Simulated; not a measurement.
# Lu2Fe4, PBE +U: a self-consistent calculation at fixed positions

Program: an electronic-structure code (development build), plane waves with its own PAW datasets. The cell is a known structure type with other elements put in, then strained and with its atoms displaced. It was generated, and needn't be a real material.

## Input

Lengths are in Å, energies in eV and positions fractional. Keys for the starting density, mixing and convergence are left out.

```yaml
crystal:
  lattice:
    - [0.012526, 3.787939, 3.695276]
    - [3.606177, 0.095316, 3.612486]
    - [3.765802, 3.864774, -0.064309]
  atoms:
    - { symbol: Lu, position: [0.006606, 0.005987, 0.994608] }
    - { symbol: Lu, position: [0.247276, 0.249543, 0.244285] }
    - { symbol: Fe, position: [0.629931, 0.620117, 0.625934] }
    - { symbol: Fe, position: [0.115278, 0.626915, 0.622282] }
    - { symbol: Fe, position: [0.616568, 0.643002, 0.123848] }
    - { symbol: Fe, position: [0.630099, 0.127193, 0.617267] }
kpoints:
  mp_grid: { grid: [4, 4, 4], shift: [0.0, 0.5, 0.5] }
magnetization:
  spin_polarized: false
scf:
  occupations: { method: methfessel_paxton, width: 0.0139 }
  lower_state_search: "off"
hamiltonian:
  pseudopotentials: { kind: paw }
  xc: pbe
  hubbard:
    projectors: all-electron-ortho-atomic
    sites: [{ species: Lu, l: f, u_eff: 6.39 }]
basis:
  ecutwfc: 420
```

## Result

- Free energy: -47385.6937 eV per cell, -7897.6156 eV per atom (its zero depends on the PAW datasets)
- Energy extrapolated to zero smearing: -47385.6938 eV per cell
- Valence electrons: 114
- k-points at the start of the run: 32
- Spin: not polarised

Electrons near each atom are the smooth valence density's integral over a sphere (radii in Å: Lu 1.40, Fe 1.40). The spheres may overlap, only waves up to 11 Å⁻¹ are summed, and the values aren't ionic charges.

| Atom | Electrons |
|---|---|
| Lu 1 | 22.95 |
| Lu 2 | 22.95 |
| Fe 3 | 15.60 |
| Fe 4 | 15.61 |
| Fe 5 | 15.59 |
| Fe 6 | 15.64 |

Eigenvalues of the Hubbard occupation matrices (for one spin):

- Lu 1 4f: 1.00 1.00 1.00 1.00 1.00 1.00 1.00
- Lu 2 4f: 1.00 1.00 1.00 1.00 1.00 1.00 1.00

Long-wave Fourier components of the smooth valence density, as the integral over the cell of the density times exp(-iG·r), in electrons:

| h k l | d, Å | Re | Im |
|---|---|---|---|
| 0 0 1 | 4.404 | 1.58 | -1.15 |
| 1 1 1 | 4.301 | 0.40 | 0.18 |
| 1 0 0 | 4.286 | 2.32 | -1.49 |
| 0 1 0 | 4.157 | 2.14 | -1.33 |
| 1 0 1 | 3.776 | -2.02 | -1.21 |
| 1 1 0 | 3.684 | -0.87 | -1.93 |
| 0 1 1 | 3.675 | 1.30 | -0.89 |
| 1 1 2 | 2.696 | 32.0 | 3.35 |
| 1 0 -1 | 2.655 | 31.7 | -3.58 |
| 2 1 1 | 2.645 | 31.6 | -1.48 |
| 0 1 -1 | 2.628 | 31.5 | 0.35 |
| 1 -1 0 | 2.574 | 30.9 | 0.66 |
| 1 2 1 | 2.551 | 30.6 | -1.65 |
| 1 0 2 | 2.300 | 26.5 | 28.0 |

This state isn't known to be the ground state. Spin polarisation was switched off, and a magnetic state may lie much lower.
